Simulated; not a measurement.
# V2Rb2Br6, PBE: a self-consistent calculation at fixed positions

Program: an electronic-structure code (development build), plane waves with its own PAW datasets. The cell is a slab in vacuum. It was generated, and needn't be a real material.

## Input

Lengths are in Å, energies in eV and positions fractional. Keys for the starting density, mixing and convergence are left out.

```yaml
crystal:
  lattice:
    - [7.311919, 0.0, 0.0]
    - [3.660819, -8.979842, 0.0]
    - [0.0, 0.0, 13.701968]
  atoms:
    - { symbol: V, position: [0.725894, 0.475221, 0.322809] }
    - { symbol: V, position: [0.866098, 0.187762, 0.152568] }
    - { symbol: Rb, position: [0.252517, 0.504065, 0.12347] }
    - { symbol: Rb, position: [0.51667, 0.935704, 0.169968] }
    - { symbol: Br, position: [0.01999, 0.930638, 0.179698] }
    - { symbol: Br, position: [0.601896, 0.290783, 0.290879] }
    - { symbol: Br, position: [0.613525, 0.214533, 0.013865] }
    - { symbol: Br, position: [0.733243, 0.525523, 0.117606] }
    - { symbol: Br, position: [0.177183, 0.172081, 0.00609] }
    - { symbol: Br, position: [0.103184, 0.270854, 0.287606] }
kpoints:
  mp_grid: { grid: [3, 2, 1], shift: [0.0, 0.5, 0.0] }
magnetization:
  spin_polarized: false
scf:
  occupations: { method: fermi_dirac }
  lower_state_search: "off"
hamiltonian:
  pseudopotentials: { kind: paw }
  xc: pbe
basis:
  ecutwfc: 420
```

## Result

- Free energy: -29063.8080 eV per cell, -2906.3808 eV per atom (its zero depends on the PAW datasets)
- Energy extrapolated to zero smearing: -29063.4454 eV per cell
- Valence electrons: 86
- k-points at the start of the run: 3
- Spin: not polarised

Electrons near each atom are the smooth valence density's integral over a sphere (radii in Å: V 1.40, Rb 1.40, Br 1.40). The spheres may overlap, only waves up to 11 Å⁻¹ are summed, and the values aren't ionic charges.

| Atom | Electrons |
|---|---|
| V 1 | 11.81 |
| V 2 | 11.81 |
| Rb 3 | 7.44 |
| Rb 4 | 7.43 |
| Br 5 | 6.14 |
| Br 6 | 6.18 |
| Br 7 | 6.04 |
| Br 8 | 6.02 |
| Br 9 | 6.00 |
| Br 10 | 6.04 |

Long-wave Fourier components of the smooth valence density, as the integral over the cell of the density times exp(-iG·r), in electrons:

| h k l | d, Å | Re | Im |
|---|---|---|---|
| 0 0 1 | 13.702 | 30.1 | -59.4 |
| 0 1 0 | 8.980 | -6.32 | -30.8 |
| 0 1 1 | 7.511 | -8.88 | -3.55 |
| 0 1 -1 | 7.511 | 25.7 | -17.8 |
| 0 0 2 | 6.851 | -16.7 | -21.8 |
| 1 1 0 | 6.773 | 12.8 | -14.1 |
| 1 0 0 | 6.771 | 2.11 | 17.1 |
| 1 1 1 | 6.072 | -9.35 | -7.91 |
| 1 1 -1 | 6.072 | 14.9 | 14.7 |
| 1 0 1 | 6.070 | 17.7 | -5.17 |
| 1 0 -1 | 6.070 | -14.0 | 0.66 |
| 0 1 2 | 5.447 | 4.59 | -9.80 |
| 0 1 -2 | 5.447 | 3.23 | 11.6 |
| 1 1 2 | 4.817 | 0.08 | 2.63 |

This state isn't known to be the ground state.
